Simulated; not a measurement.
# YAsNi, PBEsol: a self-consistent calculation at fixed positions

Program: an electronic-structure code (development build), plane waves with its own PAW datasets. The cell is a known structure type with other elements put in, at an estimated volume. It was generated, and needn't be a real material.

## Input

Lengths are in Å, energies in eV and positions fractional. Keys for the starting density, mixing and convergence are left out.

```yaml
crystal:
  lattice:
    - [0.0, 3.005812, 3.005812]
    - [3.005812, 0.0, 3.005812]
    - [3.005812, 3.005812, 0.0]
  atoms:
    - { symbol: "Y", position: [0.5, 0.5, 0.5] }
    - { symbol: As, position: [0.0, 0.0, 0.0] }
    - { symbol: Ni, position: [0.25, 0.25, 0.25] }
kpoints:
  mp_grid: { grid: [5, 5, 5], shift: [0.0, 0.0, 0.0] }
magnetization:
  spin_polarized: false
scf:
  occupations: { method: methfessel_paxton, width: 0.0527 }
  lower_state_search: "off"
hamiltonian:
  pseudopotentials: { kind: paw }
  xc: pbesol
basis:
  ecutwfc: 420
```

## Result

- Free energy: -14415.9971 eV per cell, -4805.3324 eV per atom (its zero depends on the PAW datasets)
- Energy extrapolated to zero smearing: -14415.9971 eV per cell
- Valence electrons: 44
- k-points at the start of the run: 10
- Spin: not polarised

Electrons near each atom are the smooth valence density's integral over a sphere (radii in Å: Y 1.40, As 1.40, Ni 1.38). The spheres may overlap, only waves up to 11 Å⁻¹ are summed, and the values aren't ionic charges.

| Atom | Electrons |
|---|---|
| Y 1 | 9.18 |
| As 2 | 14.26 |
| Ni 3 | 17.97 |

Long-wave Fourier components of the smooth valence density, as the integral over the cell of the density times exp(-iG·r), in electrons:

| h k l | d, Å | Re | Im |
|---|---|---|---|
| 0 0 1 | 3.471 | 4.83 | -14.6 |
| 0 1 0 | 3.471 | 4.83 | -14.6 |
| 1 0 0 | 3.471 | 4.83 | -14.6 |
| 1 1 1 | 3.471 | 4.83 | 14.6 |
| 0 1 1 | 3.006 | 1.71 | 0.00 |
| 1 0 1 | 3.006 | 1.71 | 0.00 |
| 1 1 0 | 3.006 | 1.71 | 0.00 |
| 0 1 -1 | 2.125 | 21.7 | 0.00 |
| 1 0 -1 | 2.125 | 21.7 | 0.00 |
| 1 1 2 | 2.125 | 21.7 | 0.00 |
| 1 2 1 | 2.125 | 21.7 | 0.00 |
| 1 -1 0 | 2.125 | 21.7 | 0.00 |
| 2 1 1 | 2.125 | 21.7 | 0.00 |
| 0 1 2 | 1.813 | 4.13 | 9.53 |

This state isn't known to be the ground state. Spin polarisation was switched off, and a magnetic state may lie much lower.
